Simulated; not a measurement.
# Ni8Si2Nd2, PBE: a self-consistent calculation at fixed positions

Program: an electronic-structure code (development build), plane waves with its own PAW datasets. The cell is a slab in vacuum. It was generated, and needn't be a real material.

## Input

Lengths are in Å, energies in eV and positions fractional. Keys for the starting density, mixing and convergence are left out.

```yaml
crystal:
  lattice:
    - [5.067466, 0.0, 0.0]
    - [0.033833, 7.128227, 0.0]
    - [0.0, 0.0, 16.413557]
  atoms:
    - { symbol: Ni, position: [0.403385, 0.991379, 0.13556] }
    - { symbol: Ni, position: [0.900579, 0.000429, 0.223537] }
    - { symbol: Si, position: [0.416649, 0.509817, 0.13993] }
    - { symbol: Si, position: [0.918641, 0.4944, 0.225541] }
    - { symbol: Nd, position: [0.906239, 0.506592, 0.043334] }
    - { symbol: Nd, position: [0.917084, 0.00206, 0.048946] }
    - { symbol: Ni, position: [0.670263, 0.27452, 0.180775] }
    - { symbol: Ni, position: [0.133993, 0.284465, 0.186385] }
    - { symbol: Ni, position: [0.412862, 0.26804, 0.040687] }
    - { symbol: Ni, position: [0.41515, 0.730056, 0.046021] }
    - { symbol: Ni, position: [0.160844, 0.705788, 0.18352] }
    - { symbol: Ni, position: [0.668336, 0.721663, 0.183744] }
kpoints:
  mp_grid: { grid: [4, 3, 1], shift: [0.5, 0.5, 0.0] }
magnetization:
  spin_polarized: false
scf:
  occupations: { method: fermi_dirac }
  lower_state_search: "off"
hamiltonian:
  pseudopotentials: { kind: paw }
  xc: pbe
basis:
  ecutwfc: 420
```

## Result

- Free energy: -62644.8873 eV per cell, -5220.4073 eV per atom (its zero depends on the PAW datasets)
- Energy extrapolated to zero smearing: -62644.1316 eV per cell
- Valence electrons: 180
- k-points at the start of the run: 6
- Spin: not polarised

Electrons near each atom are the smooth valence density's integral over a sphere (radii in Å: Ni 1.38, Si 1.40, Nd 1.40). The spheres may overlap, only waves up to 11 Å⁻¹ are summed, and the values aren't ionic charges.

| Atom | Electrons |
|---|---|
| Ni 1 | 17.64 |
| Ni 2 | 17.44 |
| Si 3 | 4.49 |
| Si 4 | 4.44 |
| Nd 5 | 11.60 |
| Nd 6 | 11.55 |
| Ni 7 | 18.01 |
| Ni 8 | 18.08 |
| Ni 9 | 17.47 |
| Ni 10 | 17.67 |
| Ni 11 | 18.19 |
| Ni 12 | 18.09 |

Long-wave Fourier components of the smooth valence density, as its integral over the cell times exp(-iG·r), in electrons:

| h k l | d, Å | Re | Im |
|---|---|---|---|
| 0 0 1 | 16.414 | 107 | -120 |
| 0 0 2 | 8.207 | -18.6 | -110 |
| 0 1 0 | 7.128 | 9.58 | 0.94 |
| 0 1 1 | 6.538 | 2.87 | -9.84 |
| 0 1 -1 | 6.538 | 0.83 | 11.2 |
| 0 0 3 | 5.471 | -51.3 | -13.6 |
| 0 1 2 | 5.382 | -7.41 | -6.88 |
| 0 1 -2 | 5.382 | -11.1 | 6.57 |
| 1 0 0 | 5.067 | -7.08 | -3.29 |
| 1 0 1 | 4.842 | -13.4 | -13.9 |
| 1 0 -1 | 4.842 | -20.0 | -5.13 |
| 0 1 3 | 4.340 | -6.75 | 0.69 |
| 0 1 -3 | 4.340 | -10.6 | -3.66 |
| 1 0 2 | 4.312 | -31.2 | -2.35 |

This state isn't known to be the ground state.
